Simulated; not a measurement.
# F6TlCs3, RPBE: a self-consistent calculation at fixed positions

Program: an electronic-structure code (development build), plane waves with its own PAW datasets. The cell is disordered. It was generated, and needn't be a real material.

## Input

Lengths are in Å, energies in eV and positions fractional. Keys for the starting density, mixing and convergence are left out.

```yaml
crystal:
  lattice:
    - [5.702744, 0.078627, 0.330712]
    - [-0.109036, 6.482629, 0.06167]
    - [0.442844, 1.262979, 6.319713]
  atoms:
    - { symbol: F, position: [0.642531, 0.373294, 0.887883] }
    - { symbol: F, position: [0.881101, 0.134824, 0.762244] }
    - { symbol: F, position: [0.911313, 0.590501, 0.700143] }
    - { symbol: F, position: [0.124427, 0.017874, 0.659419] }
    - { symbol: Tl, position: [0.092735, 0.678982, 0.343986] }
    - { symbol: F, position: [0.65735, 0.173222, 0.099663] }
    - { symbol: F, position: [0.142258, 0.869716, 0.953055] }
    - { symbol: Cs, position: [0.620257, 0.770907, 0.004992] }
    - { symbol: Cs, position: [0.134575, 0.315857, 0.034943] }
    - { symbol: Cs, position: [0.535094, 0.284669, 0.497397] }
kpoints:
  mp_grid: { grid: [3, 3, 3], shift: [0.5, 0.0, 0.5] }
magnetization:
  spin_polarized: false
scf:
  occupations: { method: cold, width: 0.1024 }
  lower_state_search: "off"
hamiltonian:
  pseudopotentials: { kind: paw }
  xc: rpbe
basis:
  ecutwfc: 420
```

## Result

- Free energy: -33358.8583 eV per cell, -3335.8858 eV per atom (its zero depends on the PAW datasets)
- Energy extrapolated to zero smearing: -33358.8413 eV per cell
- Valence electrons: 82
- k-points at the start of the run: 14
- Spin: not polarised

Electrons near each atom are the smooth valence density's integral over a sphere (radii in Å: F 0.96, Tl 1.40, Cs 1.40). The spheres may overlap, only waves up to 11 Å⁻¹ are summed, and the values aren't ionic charges.

| Atom | Electrons |
|---|---|
| F 1 | 6.62 |
| F 2 | 6.58 |
| F 3 | 6.65 |
| F 4 | 6.57 |
| Tl 5 | 11.19 |
| F 6 | 6.65 |
| F 7 | 6.66 |
| Cs 8 | 6.73 |
| Cs 9 | 6.73 |
| Cs 10 | 6.73 |

Long-wave Fourier components of the smooth valence density, as its integral over the cell times exp(-iG·r), in electrons:

| h k l | d, Å | Re | Im |
|---|---|---|---|
| 0 1 0 | 6.345 | 0.43 | -4.13 |
| 0 0 1 | 6.270 | 12.5 | 10.4 |
| 1 0 0 | 5.664 | 13.9 | 3.98 |
| 0 1 1 | 5.004 | 10.7 | 1.77 |
| 1 0 1 | 4.507 | -13.0 | 13.7 |
| 1 -1 0 | 4.288 | -8.78 | -17.7 |
| 1 1 0 | 4.165 | 14.1 | 7.86 |
| 0 1 -1 | 4.062 | -2.26 | -8.11 |
| 1 0 -1 | 3.953 | 1.51 | -1.12 |
| 1 1 1 | 3.911 | 18.0 | 0.15 |
| 1 -1 -1 | 3.607 | -4.93 | -2.53 |
| 1 -1 1 | 3.476 | 4.89 | 15.6 |
| 0 2 0 | 3.173 | -9.69 | -6.33 |
| 1 1 -1 | 3.150 | -8.71 | -11.2 |

This state isn't known to be the ground state.
